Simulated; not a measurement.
# O4VLa2, PBE +U: a self-consistent calculation at fixed positions

Program: an electronic-structure code (development build), plane waves with its own PAW datasets. The cell is a known structure type with other elements put in, at an estimated volume. It was generated, and needn't be a real material.

## Input

Lengths are in Å, energies in eV and positions fractional. Keys for the starting density, mixing and convergence are left out.

```yaml
crystal:
  lattice:
    - [-2.657295, 2.679088, 0.0]
    - [2.657295, 0.0, 6.523127]
    - [2.657295, 2.679088, 0.0]
  atoms:
    - { symbol: O, position: [0.0, 0.0, 0.5] }
    - { symbol: O, position: [0.5, 0.0, 0.0] }
    - { symbol: O, position: [0.182, 0.364, 0.818] }
    - { symbol: O, position: [0.818, 0.636, 0.182] }
    - { symbol: V, position: [0.0, 0.0, 0.0], spin: 2.0 }
    - { symbol: La, position: [0.362, 0.724, 0.638] }
    - { symbol: La, position: [0.638, 0.276, 0.362] }
kpoints:
  mp_grid: { grid: [5, 3, 5], shift: [0.5, 0.0, 0.5] }
magnetization:
  spin_polarized: true
scf:
  occupations: { method: fermi_dirac, width: 0.1389 }
hamiltonian:
  pseudopotentials: { kind: paw }
  xc: pbe
  hubbard:
    sites: [{ species: V, l: d, u_eff: 4.17 }]
    projectors: all-electron-ortho-atomic
basis:
  ecutwfc: 420
```

## Result

- Free energy: -17689.5009 eV per cell, -2527.0716 eV per atom (its zero depends on the PAW datasets)
- Energy extrapolated to zero smearing: -17689.4691 eV per cell
- Valence electrons: 59
- k-points at the start of the run: 24
- Spin: collinear
- Total spin moment of the cell: about 2.8 μB

Electrons near each atom are the smooth valence density's integral over a sphere (radii in Å: O 0.95, V 1.40, La 1.40). The spheres may overlap, only waves up to 11 Å⁻¹ are summed, and the values aren't ionic charges. The spin moments are the program's own, from other spheres that don't overlap.

| Atom | Electrons | Spin moment, μB |
|---|---|---|
| O 1 | 5.86 | 0.02 |
| O 2 | 5.86 | 0.02 |
| O 3 | 5.63 | 0.00 |
| O 4 | 5.63 | 0.00 |
| V 5 | 13.44 | 1.80 |
| La 6 | 8.26 | 0.04 |
| La 7 | 8.26 | 0.04 |

Eigenvalues of the Hubbard occupation matrices (spin up; spin down):

- V 5 3d: 0.15 0.24 0.78 0.94 0.94; 0.06 0.06 0.08 0.12 0.21

Long-wave Fourier components of the smooth valence density, as its integral over the cell times exp(-iG·r), in electrons:

| h k l | d, Å | Re | Im |
|---|---|---|---|
| 0 1 0 | 6.523 | 12.7 | 0.00 |
| 1 0 0 | 3.625 | 6.64 | 0.00 |
| 1 -1 0 | 3.625 | 6.64 | 0.00 |
| 0 0 1 | 3.625 | 6.64 | 0.00 |
| 0 1 1 | 3.625 | 6.64 | 0.00 |
| 0 2 0 | 3.262 | 8.38 | 0.00 |
| 0 1 -1 | 2.850 | 6.04 | 0.00 |
| 0 2 1 | 2.850 | 6.04 | 0.00 |
| 1 1 0 | 2.850 | 6.04 | 0.00 |
| 1 -2 0 | 2.850 | 6.04 | 0.00 |
| 1 0 1 | 2.679 | 14.2 | 0.00 |
| 1 -1 -1 | 2.657 | 14.1 | 0.00 |
| 1 1 1 | 2.478 | -6.68 | 0.00 |
| 1 -1 1 | 2.478 | -6.68 | 0.00 |

This state isn't known to be the ground state.
